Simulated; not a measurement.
# O6Tl6F2C2, r2SCAN: a self-consistent calculation at fixed positions

Program: an electronic-structure code (development build), plane waves with its own PAW datasets. The cell is a slab in vacuum. It was generated, and needn't be a real material.

## Input

Lengths are in Å, energies in eV and positions fractional. Keys for the starting density, mixing and convergence are left out.

```yaml
crystal:
  lattice:
    - [7.291529, 0.0, 0.0]
    - [0.016624, 5.9592, 0.0]
    - [0.0, 0.0, 19.085223]
  atoms:
    - { symbol: O, position: [0.876897, 0.242895, 0.255741] }
    - { symbol: O, position: [0.706532, 0.75159, 0.133381] }
    - { symbol: O, position: [0.614424, 0.229336, 0.298544] }
    - { symbol: O, position: [0.958896, 0.751906, 0.096015] }
    - { symbol: O, position: [0.352029, 0.243697, 0.032455] }
    - { symbol: O, position: [0.74552, 0.750201, 0.028111] }
    - { symbol: Tl, position: [0.079154, 0.261866, 0.112245] }
    - { symbol: Tl, position: [0.509481, 0.755238, 0.272301] }
    - { symbol: Tl, position: [0.206831, 0.247424, 0.309292] }
    - { symbol: Tl, position: [0.385089, 0.75309, 0.081825] }
    - { symbol: F, position: [0.289449, 0.007115, 0.195596] }
    - { symbol: F, position: [0.292215, 0.494986, 0.193817] }
    - { symbol: C, position: [0.780082, 0.238208, 0.305762] }
    - { symbol: C, position: [0.803829, 0.757642, 0.083993] }
    - { symbol: Tl, position: [0.601467, 0.246582, 0.166321] }
    - { symbol: Tl, position: [0.988683, 0.746341, 0.224327] }
kpoints:
  mp_grid: { grid: [3, 3, 1], shift: [0.0, 0.5, 0.0] }
magnetization:
  spin_polarized: false
scf:
  occupations: { method: cold, width: 0.0243 }
  lower_state_search: "off"
hamiltonian:
  pseudopotentials: { kind: paw }
  xc: r2scan
basis:
  ecutwfc: 500
```

## Result

- Free energy: -74275.8902 eV per cell, -4642.2431 eV per atom (its zero depends on the PAW datasets)
- Energy extrapolated to zero smearing: -74275.8876 eV per cell
- Valence electrons: 136
- k-points at the start of the run: 5
- Spin: not polarised

Electrons near each atom are the smooth valence density's integral over a sphere (radii in Å: O 0.95, Tl 1.40, F 0.96, C 1.06). The spheres may overlap, only waves up to 11 Å⁻¹ are summed, and the values aren't ionic charges.

| Atom | Electrons |
|---|---|
| O 1 | 6.07 |
| O 2 | 6.15 |
| O 3 | 6.00 |
| O 4 | 6.19 |
| O 5 | 5.29 |
| O 6 | 6.16 |
| Tl 7 | 11.15 |
| Tl 8 | 11.11 |
| Tl 9 | 11.12 |
| Tl 10 | 11.11 |
| F 11 | 6.68 |
| F 12 | 6.68 |
| C 13 | 5.78 |
| C 14 | 7.74 |
| Tl 15 | 11.13 |
| Tl 16 | 11.16 |

Long-wave Fourier components of the smooth valence density, as its integral over the cell times exp(-iG·r), in electrons:

| h k l | d, Å | Re | Im |
|---|---|---|---|
| 0 0 1 | 19.085 | 48.5 | -103 |
| 0 0 2 | 9.543 | -39.2 | -46.4 |
| 1 0 0 | 7.292 | -6.06 | -5.94 |
| 1 0 1 | 6.811 | -6.19 | 2.13 |
| 1 0 -1 | 6.811 | 3.38 | -4.81 |
| 0 0 3 | 6.362 | -6.91 | 3.33 |
| 0 1 0 | 5.959 | 1.65 | -0.54 |
| 1 0 2 | 5.794 | -1.41 | -0.26 |
| 1 0 -2 | 5.794 | 2.39 | 3.80 |
| 0 1 1 | 5.688 | -5.75 | 12.6 |
| 0 1 -1 | 5.688 | 4.97 | 15.4 |
| 0 1 2 | 5.055 | 14.3 | 13.4 |
| 0 1 -2 | 5.055 | -16.6 | 11.3 |
| 1 0 3 | 4.794 | -6.47 | -1.25 |

This state isn't known to be the ground state.
